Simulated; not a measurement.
# Rh2F6, r2SCAN: a self-consistent calculation at fixed positions

Program: an electronic-structure code (development build), plane waves with its own PAW datasets. The cell is a known structure type with other elements put in, at an estimated volume. It was generated, and needn't be a real material.

## Input

Lengths are in Å, energies in eV and positions fractional. Keys for the starting density, mixing and convergence are left out.

```yaml
crystal:
  lattice:
    - [0.0, 3.87945076, 3.87945076]
    - [3.87945076, 0.0, 3.87945076]
    - [3.87945076, 3.87945076, 0.0]
  symmetry: { detect: false, time_reversal: true }
  atoms:
    - { symbol: Rh, position: [0.0, 0.0, 0.0], spin: 4.0 }
    - { symbol: Rh, position: [0.5, 0.5, 0.5], spin: 4.0 }
    - { symbol: F, position: [0.75, 0.25, 0.25] }
    - { symbol: F, position: [0.25, 0.75, 0.75] }
    - { symbol: F, position: [0.25, 0.75, 0.25] }
    - { symbol: F, position: [0.75, 0.25, 0.75] }
    - { symbol: F, position: [0.25, 0.25, 0.75] }
    - { symbol: F, position: [0.75, 0.75, 0.25] }
kpoints:
  mp_grid: { grid: [4, 4, 4], shift: [0.0, 0.0, 0.0] }
magnetization:
  spin_polarized: true
scf:
  occupations: { method: fermi_dirac }
hamiltonian:
  pseudopotentials: { kind: paw }
  xc: r2scan
basis:
  ecutwfc: 500
```

## Result

- Free energy: -17684.3786 eV per cell, -2210.5473 eV per atom (its zero depends on the PAW datasets)
- Energy extrapolated to zero smearing: -17684.3527 eV per cell
- Valence electrons: 76
- k-points at the start of the run: 36
- Spin: collinear, with every site's spin moment under 0.01 μB

Electrons near each atom are the smooth valence density's integral over a sphere (radii in Å: Rh 1.40, F 0.96). The spheres may overlap, only waves up to 11 Å⁻¹ are summed, and the values aren't ionic charges.

| Atom | Electrons |
|---|---|
| Rh 1 | 16.75 |
| Rh 2 | 16.75 |
| F 3 | 6.79 |
| F 4 | 6.79 |
| F 5 | 6.79 |
| F 6 | 6.79 |
| F 7 | 6.79 |
| F 8 | 6.79 |

Long-wave Fourier components of the smooth valence density, as the integral over the cell of the density times exp(-iG·r), in electrons:

| h k l | d, Å | Re | Im |
|---|---|---|---|
| 1 1 0 | 3.880 | 36.8 | 0.00 |
| 0 1 1 | 3.880 | 36.8 | 0.00 |
| 1 0 1 | 3.880 | 36.8 | 0.00 |
| 1 2 1 | 2.743 | 9.00 | 0.00 |
| 1 -1 0 | 2.743 | 8.99 | 0.00 |
| 2 1 1 | 2.743 | 8.99 | 0.00 |
| 0 1 -1 | 2.743 | 9.00 | 0.00 |
| 1 0 -1 | 2.743 | 8.99 | 0.00 |
| 1 1 2 | 2.743 | 9.00 | 0.00 |
| 0 2 0 | 2.240 | -11.0 | 0.00 |
| 2 0 0 | 2.240 | -11.0 | 0.00 |
| 2 2 2 | 2.240 | -11.0 | 0.00 |
| 0 0 2 | 2.240 | -11.0 | 0.00 |
| 2 2 0 | 1.940 | 35.9 | 0.00 |

This state isn't known to be the ground state.
